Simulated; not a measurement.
# Cu2Ga2S4, r2SCAN: a self-consistent calculation at fixed positions

Program: an electronic-structure code (development build), plane waves with its own PAW datasets. The cell matches entry 9009886 of the Crystallography Open Database, at 1.033 times its volume per atom.

## Input

Lengths are in Å, energies in eV and positions fractional. Keys for the starting density, mixing and convergence are left out.

```yaml
crystal:
  lattice:
    - [-2.7031547, 2.7031547, 5.29483472]
    - [2.7031547, -2.7031547, 5.29483472]
    - [2.7031547, 2.7031547, -5.29483472]
  atoms:
    - { symbol: Cu, position: [0.0, 0.0, 0.0] }
    - { symbol: Cu, position: [0.75, 0.25, 0.5] }
    - { symbol: Ga, position: [0.5, 0.5, 0.0] }
    - { symbol: Ga, position: [0.25, 0.75, 0.5] }
    - { symbol: S, position: [0.375, 0.37885, 0.50385] }
    - { symbol: S, position: [0.62115, 0.125, 0.99615] }
    - { symbol: S, position: [0.875, 0.87115, 0.49615] }
    - { symbol: S, position: [0.12885, 0.625, 0.00385] }
kpoints:
  mp_grid: { grid: [4, 4, 5], shift: [0.5, 0.5, 0.5] }
magnetization:
  spin_polarized: false
scf:
  occupations: { method: fermi_dirac }
hamiltonian:
  pseudopotentials: { kind: paw }
  xc: r2scan
basis:
  ecutwfc: 500
```

## Result

- Free energy: -24471.9111 eV per cell, -3058.9889 eV per atom (its zero depends on the PAW datasets)
- Energy extrapolated to zero smearing: -24471.9110 eV per cell
- Valence electrons: 88
- k-points at the start of the run: 26
- Spin: not polarised

Electrons near each atom are the smooth valence density's integral over a sphere (radii in Å: Cu 1.40, Ga 1.40, S 1.32). The spheres may overlap, only waves up to 11 Å⁻¹ are summed, and the values aren't ionic charges.

| Atom | Electrons |
|---|---|
| Cu 1 | 18.71 |
| Cu 2 | 18.71 |
| Ga 3 | 12.28 |
| Ga 4 | 12.28 |
| S 5 | 5.47 |
| S 6 | 5.47 |
| S 7 | 5.47 |
| S 8 | 5.47 |

Long-wave Fourier components of the smooth valence density, as its integral over the cell times exp(-iG·r), in electrons:

| h k l | d, Å | Re | Im |
|---|---|---|---|
| 0 1 0 | 4.815 | 5.90 | -5.90 |
| 0 1 -1 | 4.815 | 5.90 | 5.90 |
| 1 0 0 | 4.815 | 5.90 | 5.90 |
| 1 0 -1 | 4.815 | 5.90 | -5.90 |
| 0 2 -1 | 3.099 | 47.9 | -11.1 |
| 1 1 0 | 3.099 | 47.9 | 11.1 |
| 1 1 -2 | 3.099 | 47.9 | 11.1 |
| 2 0 -1 | 3.099 | 47.9 | -11.1 |
| 1 2 -2 | 2.956 | 5.71 | -5.71 |
| 1 2 -1 | 2.956 | 5.71 | 5.71 |
| 2 1 -2 | 2.956 | 5.71 | 5.71 |
| 2 1 -1 | 2.956 | 5.71 | -5.71 |
| 1 -1 1 | 2.703 | 36.3 | 0.00 |
| 1 -1 -1 | 2.703 | 36.3 | 0.00 |

This state isn't known to be the ground state.
